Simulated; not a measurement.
# P2SrNi2, r2SCAN0: a self-consistent calculation at fixed positions

Program: an electronic-structure code (development build), plane waves with its own PAW datasets. The cell is a known structure type with other elements put in, then strained and with its atoms displaced. It was generated, and needn't be a real material.

## Input

Lengths are in Å, energies in eV and positions fractional. Keys for the starting density, mixing and convergence are left out.

```yaml
crystal:
  lattice:
    - [-0.057421, 3.911273, -0.052178]
    - [3.856216, -0.057421, 0.0041]
    - [1.893738, 1.998957, -5.567927]
  atoms:
    - { symbol: P, position: [0.364011, 0.385246, 0.253531] }
    - { symbol: P, position: [0.621556, 0.635025, 0.754131] }
    - { symbol: Sr, position: [0.006786, 0.995312, 0.004811] }
    - { symbol: Ni, position: [0.761028, 0.24181, 0.508571] }
    - { symbol: Ni, position: [0.233344, 0.742626, 0.503232] }
kpoints:
  mp_grid: { grid: [3, 3, 2], shift: [0, 0, 0] }
magnetization:
  spin_polarized: false
scf:
  occupations: { method: fermi_dirac }
hamiltonian:
  pseudopotentials: { kind: paw }
  xc: r2scan0
basis:
  ecutwfc: 500
```

## Result

The hybrid ran on the mesh above. Its free energy and density were then corrected to a 5×5×3 mesh, by adding the change that an r2SCAN run showed between the two meshes.

- Free energy: -16760.2547 eV per cell, -3352.0509 eV per atom (its zero depends on the PAW datasets)
- Valence electrons: 56
- k-points at the start of the run: 10
- Spin: not polarised

Electrons near each atom are the smooth valence density's integral over a sphere (radii in Å: P 1.39, Sr 1.40, Ni 1.38). The spheres may overlap, only waves up to 11 Å⁻¹ are summed, and the values aren't ionic charges.

| Atom | Electrons |
|---|---|
| P 1 | 4.62 |
| P 2 | 4.62 |
| Sr 3 | 8.09 |
| Ni 4 | 17.83 |
| Ni 5 | 17.82 |

Long-wave Fourier components of the smooth valence density, as the integral over the cell of the density times exp(-iG·r), in electrons:

| h k l | d, Å | Re | Im |
|---|---|---|---|
| 0 0 1 | 5.542 | -25.3 | 0.99 |
| 1 0 1 | 3.717 | -1.06 | -0.44 |
| 1 0 0 | 3.656 | 4.84 | -0.36 |
| 0 1 0 | 3.643 | 2.24 | 0.40 |
| 0 1 1 | 3.639 | 2.60 | 0.31 |
| 1 -1 0 | 2.786 | -19.2 | 0.86 |
| 0 0 2 | 2.771 | 27.3 | -2.06 |
| 1 0 2 | 2.721 | 9.10 | -0.60 |
| 1 1 1 | 2.705 | -19.1 | -1.06 |
| 0 1 -1 | 2.670 | 5.26 | 0.12 |
| 0 1 2 | 2.666 | 4.93 | -0.30 |
| 1 0 -1 | 2.651 | 3.90 | -0.02 |
| 1 -1 1 | 2.509 | 28.3 | -2.07 |
| 1 -1 -1 | 2.470 | 28.0 | -0.02 |

This state isn't known to be the ground state. Spin polarisation was switched off, and a magnetic state may lie much lower.
